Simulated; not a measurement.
# Zn2Pd2, LDA: a self-consistent calculation at fixed positions

Program: an electronic-structure code (development build), plane waves with its own PAW datasets. The cell is strained, with displaced atoms. It was generated, and needn't be a real material.

## Input

Lengths are in Å, energies in eV and positions fractional. Keys for the starting density, mixing and convergence are left out.

```yaml
crystal:
  lattice:
    - [3.918365, -0.03921, -0.022946]
    - [-0.03921, 3.916208, 0.035278]
    - [-0.018726, 0.02879, 3.306883]
  atoms:
    - { symbol: Zn, position: [0.999583, 0.511261, 0.495654] }
    - { symbol: Zn, position: [0.524945, 0.996545, 0.503272] }
    - { symbol: Pd, position: [0.996061, 0.019309, 0.999665], spin: 1, spin_axis: [0.23174, 0.59747, -0.76768] }
    - { symbol: Pd, position: [0.499136, 0.496096, 0.007258], spin: 1, spin_axis: [-0.52398, 0.76049, 0.38353] }
kpoints:
  mp_grid: { grid: [5, 5, 5], shift: [0.5, 0.0, 0.5] }
magnetization:
  noncollinear: true
  spin_orbit: false
scf:
  occupations: { method: fermi_dirac }
hamiltonian:
  pseudopotentials: { kind: paw }
  xc: lda
basis:
  ecutwfc: 420
```

## Result

- Free energy: -20183.9275 eV per cell, -5045.9819 eV per atom (its zero depends on the PAW datasets)
- Energy extrapolated to zero smearing: -20183.9162 eV per cell
- Valence electrons: 60
- k-points at the start of the run: 63
- Spin: spinor wavefunctions, with every site's spin moment under 0.01 μB

Electrons near each atom are the smooth valence density's integral over a sphere (radii in Å: Zn 1.40, Pd 1.40). The spheres may overlap, only waves up to 11 Å⁻¹ are summed, and the values aren't ionic charges.

| Atom | Electrons |
|---|---|
| Zn 1 | 11.78 |
| Zn 2 | 11.80 |
| Pd 3 | 17.70 |
| Pd 4 | 17.70 |

Long-wave Fourier components of the smooth valence density, as its integral over the cell times exp(-iG·r), in electrons:

| h k l | d, Å | Re | Im |
|---|---|---|---|
| 1 0 0 | 3.918 | 0.11 | 1.80 |
| 0 1 0 | 3.915 | -0.08 | -1.13 |
| 0 0 1 | 3.306 | 7.26 | -0.61 |
| 1 -1 0 | 2.797 | 5.77 | 2.25 |
| 1 1 0 | 2.742 | 5.57 | 0.92 |
| 0 1 1 | 2.548 | -0.08 | -1.32 |
| 1 0 -1 | 2.541 | -0.06 | -1.13 |
| 1 0 1 | 2.513 | -0.11 | -0.90 |
| 0 1 -1 | 2.505 | -0.08 | -2.96 |
| 1 -1 -1 | 2.158 | 29.7 | 0.64 |
| 1 1 1 | 2.115 | 29.1 | -2.18 |
| 1 -1 1 | 2.114 | 29.0 | 0.01 |
| 1 1 -1 | 2.106 | 29.0 | -1.57 |
| 2 0 0 | 1.959 | 26.5 | -1.46 |

This state isn't known to be the ground state.
